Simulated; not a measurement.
# Li4Fe2Si2O8, PBE: a self-consistent calculation at fixed positions

Program: an electronic-structure code (development build), plane waves with its own PAW datasets. The cell is strained, with displaced atoms. It was generated, and needn't be a real material.

## Input

Lengths are in Å, energies in eV and positions fractional. Keys for the starting density, mixing and convergence are left out.

```yaml
crystal:
  lattice:
    - [6.34093, -0.166276, -0.096428]
    - [-0.141743, 5.662934, 0.021178]
    - [-0.076375, 0.019677, 4.961899]
  atoms:
    - { symbol: Li, position: [0.246361, 0.336473, 0.012478], spin: 0.0 }
    - { symbol: Li, position: [0.258801, 0.662586, 0.501131], spin: 0.0 }
    - { symbol: Li, position: [0.734472, 0.324032, 0.992519], spin: 0.0 }
    - { symbol: Li, position: [0.755414, 0.670861, 0.499426], spin: 0.0 }
    - { symbol: Fe, position: [0.516848, 0.817525, 0.002983], spin: 4.0 }
    - { symbol: Fe, position: [0.987961, 0.185744, 0.483389], spin: 4.0 }
    - { symbol: Si, position: [0.99945, 0.829143, 0.013483], spin: 0.0 }
    - { symbol: Si, position: [0.494998, 0.171128, 0.527564], spin: 0.0 }
    - { symbol: O, position: [0.207295, 0.674633, 0.883894], spin: 0.0 }
    - { symbol: O, position: [0.2953, 0.304981, 0.423689], spin: 0.0 }
    - { symbol: O, position: [0.789089, 0.687788, 0.905746], spin: 0.0 }
    - { symbol: O, position: [0.719044, 0.308897, 0.389159], spin: 0.0 }
    - { symbol: O, position: [0.999307, 0.123102, 0.942347], spin: 0.0 }
    - { symbol: O, position: [0.49138, 0.892667, 0.388644], spin: 0.0 }
    - { symbol: O, position: [0.497865, 0.19323, 0.862097], spin: 0.0 }
    - { symbol: O, position: [0.995972, 0.8454, 0.354243], spin: 0.0 }
kpoints:
  mp_grid: { grid: [3, 3, 4], shift: [0.0, 0.5, 0.5] }
magnetization:
  spin_polarized: true
scf:
  occupations: { method: fermi_dirac }
hamiltonian:
  pseudopotentials: { kind: paw }
  xc: pbe
basis:
  ecutwfc: 420
```

## Result

- Free energy: -15603.5316 eV per cell, -975.2207 eV per atom (its zero depends on the PAW datasets)
- Energy extrapolated to zero smearing: -15603.4634 eV per cell
- Valence electrons: 100
- k-points at the start of the run: 18
- Spin: collinear
- Total spin moment of the cell: about 8.0 μB

Electrons near each atom are the smooth valence density's integral over a sphere (radii in Å: Li 1.40, Fe 1.40, Si 1.40, O 0.95). The spheres may overlap, only waves up to 11 Å⁻¹ are summed, and the values aren't ionic charges. The spin moments are the program's own, from other spheres that don't overlap.

| Atom | Electrons | Spin moment, μB |
|---|---|---|
| Li 1 | 3.41 | 0.00 |
| Li 2 | 3.32 | 0.00 |
| Li 3 | 3.83 | 0.00 |
| Li 4 | 3.25 | 0.00 |
| Fe 5 | 15.40 | 3.14 |
| Fe 6 | 15.45 | 3.17 |
| Si 7 | 6.38 | 0.00 |
| Si 8 | 6.56 | 0.00 |
| O 9 | 5.72 | 0.06 |
| O 10 | 5.87 | 0.05 |
| O 11 | 5.86 | 0.05 |
| O 12 | 5.78 | 0.08 |
| O 13 | 5.75 | 0.07 |
| O 14 | 5.77 | 0.08 |
| O 15 | 5.81 | 0.05 |
| O 16 | 5.79 | 0.07 |

Long-wave Fourier components of the smooth valence density, as its integral over the cell times exp(-iG·r), in electrons:

| h k l | d, Å | Re | Im |
|---|---|---|---|
| 1 0 0 | 6.333 | 0.03 | 2.45 |
| 0 1 0 | 5.657 | 14.0 | -1.58 |
| 0 0 1 | 4.960 | 0.85 | -2.64 |
| 1 -1 0 | 4.330 | 0.95 | 14.6 |
| 1 1 0 | 4.116 | -0.11 | -12.0 |
| 1 0 -1 | 3.964 | -17.2 | 3.05 |
| 1 0 1 | 3.849 | -14.4 | 0.05 |
| 0 1 1 | 3.742 | -1.57 | 18.5 |
| 0 1 -1 | 3.718 | 1.03 | 25.2 |
| 1 -1 -1 | 3.304 | -6.53 | 1.59 |
| 1 -1 1 | 3.221 | -2.58 | -0.47 |
| 1 1 -1 | 3.191 | -5.00 | 1.89 |
| 2 0 0 | 3.166 | 19.6 | 0.79 |
| 1 1 1 | 3.144 | -11.6 | -1.51 |

This state isn't known to be the ground state.
